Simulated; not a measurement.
# Ga6I2O2, r2SCAN: a self-consistent calculation at fixed positions

Program: an electronic-structure code (development build), plane waves with its own PAW datasets. The cell is a known structure type with other elements put in, then strained and with its atoms displaced. It was generated, and needn't be a real material.

## Input

Lengths are in Å, energies in eV and positions fractional. Keys for the starting density, mixing and convergence are left out.

```yaml
crystal:
  lattice:
    - [3.194628, 5.75362, 0.251926]
    - [-3.180994, 5.745749, 0.192789]
    - [0.052626, 0.228489, 5.720627]
  atoms:
    - { symbol: Ga, position: [0.160434, 0.157788, 0.25163] }
    - { symbol: Ga, position: [0.840391, 0.322821, 0.752762] }
    - { symbol: Ga, position: [0.678527, 0.163668, 0.247297] }
    - { symbol: Ga, position: [0.835865, 0.839387, 0.750401] }
    - { symbol: Ga, position: [0.164406, 0.677548, 0.246204] }
    - { symbol: Ga, position: [0.32582, 0.840728, 0.744165] }
    - { symbol: I, position: [0.657579, 0.666068, 0.254519] }
    - { symbol: I, position: [0.332307, 0.331589, 0.751977] }
    - { symbol: O, position: [0.999983, 0.999594, 0.007522] }
    - { symbol: O, position: [0.989387, 0.998293, 0.506465] }
kpoints:
  mp_grid: { grid: [3, 3, 3], shift: [0.0, 0.0, 0.5] }
magnetization:
  spin_polarized: false
scf:
  occupations: { method: gaussian, width: 0.016 }
  lower_state_search: "off"
hamiltonian:
  pseudopotentials: { kind: paw }
  xc: r2scan
basis:
  ecutwfc: 500
```

## Result

- Free energy: -38933.1375 eV per cell, -3893.3138 eV per atom (its zero depends on the PAW datasets)
- Energy extrapolated to zero smearing: -38933.1375 eV per cell
- Valence electrons: 124
- k-points at the start of the run: 14
- Spin: not polarised

Electrons near each atom are the smooth valence density's integral over a sphere (radii in Å: Ga 1.40, I 1.40, O 0.95). The spheres may overlap, only waves up to 11 Å⁻¹ are summed, and the values aren't ionic charges.

| Atom | Electrons |
|---|---|
| Ga 1 | 11.68 |
| Ga 2 | 11.70 |
| Ga 3 | 11.73 |
| Ga 4 | 11.71 |
| Ga 5 | 11.71 |
| Ga 6 | 11.68 |
| I 7 | 15.08 |
| I 8 | 15.08 |
| O 9 | 5.60 |
| O 10 | 5.59 |

Long-wave Fourier components of the smooth valence density, as its integral over the cell times exp(-iG·r), in electrons:

| h k l | d, Å | Re | Im |
|---|---|---|---|
| 1 1 0 | 5.736 | 11.4 | -0.81 |
| 0 0 1 | 5.707 | -0.08 | -0.05 |
| 1 0 0 | 5.575 | 9.73 | 0.00 |
| 0 1 0 | 5.569 | 11.0 | -0.08 |
| 1 1 1 | 4.214 | -5.23 | -1.36 |
| 1 0 1 | 4.101 | 4.85 | 0.25 |
| 0 1 1 | 4.030 | 4.80 | -0.58 |
| 0 1 -1 | 3.942 | -5.14 | -0.95 |
| 1 1 -1 | 3.896 | 5.22 | 2.72 |
| 1 0 -1 | 3.884 | -3.72 | -0.66 |
| 2 1 0 | 3.281 | 12.4 | 1.79 |
| 1 2 0 | 3.277 | 12.6 | 0.44 |
| 1 -1 0 | 3.187 | 12.1 | 1.06 |
| 2 1 1 | 2.944 | 1.00 | -0.70 |

This state isn't known to be the ground state.
